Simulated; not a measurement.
# HoFe5, PBE: a self-consistent calculation at fixed positions

Program: an electronic-structure code (development build), plane waves with its own PAW datasets. The cell is strained, with displaced atoms. It was generated, and needn't be a real material.

## Input

Lengths are in Å, energies in eV and positions fractional. Keys for the starting density, mixing and convergence are left out.

```yaml
crystal:
  lattice:
    - [2.540776, 4.332767, -0.098164]
    - [-2.50456, 4.311858, -0.076976]
    - [-0.017875, -0.085305, 4.199141]
  atoms:
    - { symbol: Ho, position: [0.991347, 0.033788, 0.00601] }
    - { symbol: Fe, position: [0.31863, 0.334237, 0.002933] }
    - { symbol: Fe, position: [0.640713, 0.672045, 0.029997] }
    - { symbol: Fe, position: [0.494902, 0.476909, 0.468621] }
    - { symbol: Fe, position: [0.552157, 0.933711, 0.496082] }
    - { symbol: Fe, position: [0.024276, 0.502626, 0.50683] }
kpoints:
  mp_grid: { grid: [4, 4, 4], shift: [0.5, 0.5, 0.0] }
magnetization:
  spin_polarized: false
scf:
  occupations: { method: fermi_dirac }
  lower_state_search: "off"
hamiltonian:
  pseudopotentials: { kind: paw }
  xc: pbe
basis:
  ecutwfc: 420
```

## Result

- Free energy: -33717.0395 eV per cell, -5619.5066 eV per atom (its zero depends on the PAW datasets)
- Energy extrapolated to zero smearing: -33716.5222 eV per cell
- Valence electrons: 101
- k-points at the start of the run: 32
- Spin: not polarised

Electrons near each atom are the smooth valence density's integral over a sphere (radii in Å: Ho 1.40, Fe 1.40). The spheres may overlap, only waves up to 11 Å⁻¹ are summed, and the values aren't ionic charges.

| Atom | Electrons |
|---|---|
| Ho 1 | 19.00 |
| Fe 2 | 15.75 |
| Fe 3 | 15.81 |
| Fe 4 | 15.86 |
| Fe 5 | 15.87 |
| Fe 6 | 15.84 |

Long-wave Fourier components of the smooth valence density, as its integral over the cell times exp(-iG·r), in electrons:

| h k l | d, Å | Re | Im |
|---|---|---|---|
| 1 0 0 | 4.372 | -10.5 | 0.94 |
| 0 1 0 | 4.341 | -11.4 | 0.48 |
| 1 1 0 | 4.319 | -9.93 | -0.57 |
| 0 0 1 | 4.196 | 3.07 | -5.75 |
| 1 1 -1 | 3.073 | 16.0 | -4.13 |
| 1 0 -1 | 3.070 | 10.9 | -6.59 |
| 0 1 -1 | 3.038 | 13.0 | -8.21 |
| 0 1 1 | 2.997 | 15.6 | -3.94 |
| 1 0 1 | 2.987 | 13.9 | 1.40 |
| 1 1 1 | 2.951 | 12.3 | -7.92 |
| 1 -1 0 | 2.522 | 24.1 | 13.3 |
| 2 1 0 | 2.510 | 21.7 | 2.21 |
| 1 2 0 | 2.492 | 22.6 | -12.5 |
| 2 1 -1 | 2.192 | 36.4 | 5.33 |

This state isn't known to be the ground state.
